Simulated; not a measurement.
# CuNiSn2, LDA with spin-orbit coupling: a self-consistent calculation at fixed positions

Program: an electronic-structure code (development build), plane waves with its own PAW datasets. The cell is a known structure type with other elements put in, then strained and with its atoms displaced. It was generated, and needn't be a real material.

## Input

Lengths are in Å, energies in eV and positions fractional. Keys for the starting density, mixing and convergence are left out.

```yaml
crystal:
  lattice:
    - [4.103863, -0.02501, -0.070753]
    - [-2.073591, 3.488269, 0.051244]
    - [-0.089742, 0.02324, 5.025527]
  atoms:
    - { symbol: Cu, position: [0.950856, 0.973772, 0.00032], spin: 1, spin_axis: [-0.01785, 0.00462, 0.99983] }
    - { symbol: Ni, position: [0.011853, 0.974708, 0.529891], spin: 2, spin_axis: [-0.01785, 0.00462, 0.99983] }
    - { symbol: Sn, position: [0.29848, 0.643159, 0.268602] }
    - { symbol: Sn, position: [0.678711, 0.35861, 0.743031] }
kpoints:
  mp_grid: { grid: [5, 5, 4], shift: [0.0, 0.0, 0.0] }
magnetization:
  noncollinear: true
  spin_orbit: true
scf:
  occupations: { method: cold, width: 0.018 }
hamiltonian:
  pseudopotentials: { kind: paw_fr }
  xc: lda
basis:
  ecutwfc: 420
```

## Result

- Free energy: -24093.3200 eV per cell, -6023.3300 eV per atom (its zero depends on the PAW datasets)
- Energy extrapolated to zero smearing: -24093.3201 eV per cell
- Valence electrons: 65
- k-points at the start of the run: 100
- Spin: spinor wavefunctions, with every site's spin moment under 0.01 μB

Electrons near each atom are the smooth valence density's integral over a sphere (radii in Å: Cu 1.40, Ni 1.38, Sn 1.40). The spheres may overlap, only waves up to 11 Å⁻¹ are summed, and the values aren't ionic charges.

| Atom | Electrons |
|---|---|
| Cu 1 | 18.77 |
| Ni 2 | 17.90 |
| Sn 3 | 12.33 |
| Sn 4 | 12.43 |

Long-wave Fourier components of the smooth valence density, as its integral over the cell times exp(-iG·r), in electrons:

| h k l | d, Å | Re | Im |
|---|---|---|---|
| 0 0 1 | 5.023 | -0.58 | 3.06 |
| 1 -1 0 | 3.551 | 20.5 | -1.89 |
| 1 0 0 | 3.514 | 22.6 | 3.15 |
| 0 1 0 | 3.475 | 18.2 | 4.93 |
| 1 -1 -1 | 2.949 | -12.4 | 1.25 |
| 1 0 -1 | 2.914 | 15.4 | 4.52 |
| 0 1 1 | 2.870 | 13.6 | 2.16 |
| 1 -1 1 | 2.853 | 16.0 | 8.07 |
| 0 1 -1 | 2.846 | -9.73 | -2.52 |
| 1 0 1 | 2.845 | -13.2 | 7.28 |
| 0 0 2 | 2.511 | 11.2 | -3.61 |
| 1 -1 -2 | 2.085 | 29.1 | 4.31 |
| 1 0 -2 | 2.068 | 23.6 | 7.08 |
| 2 -1 0 | 2.051 | 31.1 | 3.40 |

This state isn't known to be the ground state.
